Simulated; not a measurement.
# Bi4Pt6S4, r2SCAN: a self-consistent calculation at fixed positions

Program: an electronic-structure code (development build), plane waves with its own PAW datasets. The cell matches entry 7128637 of the Crystallography Open Database, at 1.040 times its volume per atom.

## Input

Lengths are in Å, energies in eV and positions fractional. Keys for the starting density, mixing and convergence are left out.

```yaml
crystal:
  lattice:
    - [-4.261091, 4.261091, 4.261091]
    - [4.261091, -4.261091, 4.261091]
    - [4.261091, 4.261091, -4.261091]
  atoms:
    - { symbol: Bi, position: [0.5, 0.0, 0.4864] }
    - { symbol: Bi, position: [0.0136, 0.0136, 0.0136] }
    - { symbol: Bi, position: [0.0, 0.4864, 0.5] }
    - { symbol: Bi, position: [0.4864, 0.5, 0.0] }
    - { symbol: Pt, position: [0.25, 0.5367, 0.2867] }
    - { symbol: Pt, position: [0.75, 0.9633, 0.2133] }
    - { symbol: Pt, position: [0.2867, 0.25, 0.5367] }
    - { symbol: Pt, position: [0.2133, 0.75, 0.9633] }
    - { symbol: Pt, position: [0.5367, 0.2867, 0.25] }
    - { symbol: Pt, position: [0.9633, 0.2133, 0.75] }
    - { symbol: S, position: [0.9484, 0.5, 0.0] }
    - { symbol: S, position: [0.0, 0.9484, 0.5] }
    - { symbol: S, position: [0.5516, 0.5516, 0.5516] }
    - { symbol: S, position: [0.5, 0.0, 0.9484] }
kpoints:
  mp_grid: { grid: [3, 3, 3], shift: [0.5, 0.5, 0.5] }
magnetization:
  spin_polarized: false
scf:
  occupations: { method: fermi_dirac }
  lower_state_search: "off"
hamiltonian:
  pseudopotentials: { kind: paw }
  xc: r2scan
basis:
  ecutwfc: 500
```

## Result

- Free energy: -128493.4538 eV per cell, -9178.1038 eV per atom (its zero depends on the PAW datasets)
- Energy extrapolated to zero smearing: -128493.3953 eV per cell
- Valence electrons: 192
- k-points at the start of the run: 4
- Spin: not polarised

Electrons near each atom are the smooth valence density's integral over a sphere (radii in Å: Bi 1.40, Pt 1.40, S 1.32). The spheres may overlap, only waves up to 11 Å⁻¹ are summed, and the values aren't ionic charges.

| Atom | Electrons |
|---|---|
| Bi 1 | 12.73 |
| Bi 2 | 12.73 |
| Bi 3 | 12.73 |
| Bi 4 | 12.73 |
| Pt 5 | 17.09 |
| Pt 6 | 17.09 |
| Pt 7 | 17.09 |
| Pt 8 | 17.09 |
| Pt 9 | 17.09 |
| Pt 10 | 17.09 |
| S 11 | 5.48 |
| S 12 | 5.48 |
| S 13 | 5.48 |
| S 14 | 5.48 |

Long-wave Fourier components of the smooth valence density, as its integral over the cell times exp(-iG·r), in electrons:

| h k l | d, Å | Re | Im |
|---|---|---|---|
| 0 0 1 | 6.026 | 0.00 | -22.4 |
| 0 1 0 | 6.026 | 0.00 | -22.4 |
| 0 1 -1 | 6.026 | 0.00 | 22.4 |
| 1 0 0 | 6.026 | 0.00 | -22.4 |
| 1 0 -1 | 6.026 | 0.00 | -22.4 |
| 1 -1 0 | 6.026 | 0.00 | 22.4 |
| 1 1 -1 | 4.261 | 2.12 | 0.00 |
| 1 -1 1 | 4.261 | 2.12 | 0.00 |
| 1 -1 -1 | 4.261 | 2.12 | 0.00 |
| 0 1 1 | 3.479 | 10.2 | 26.1 |
| 0 1 -2 | 3.479 | 10.2 | 26.1 |
| 0 2 -1 | 3.479 | -10.2 | 26.1 |
| 1 0 1 | 3.479 | 10.2 | 26.1 |
| 1 0 -2 | 3.479 | -10.2 | -26.1 |

This state isn't known to be the ground state.
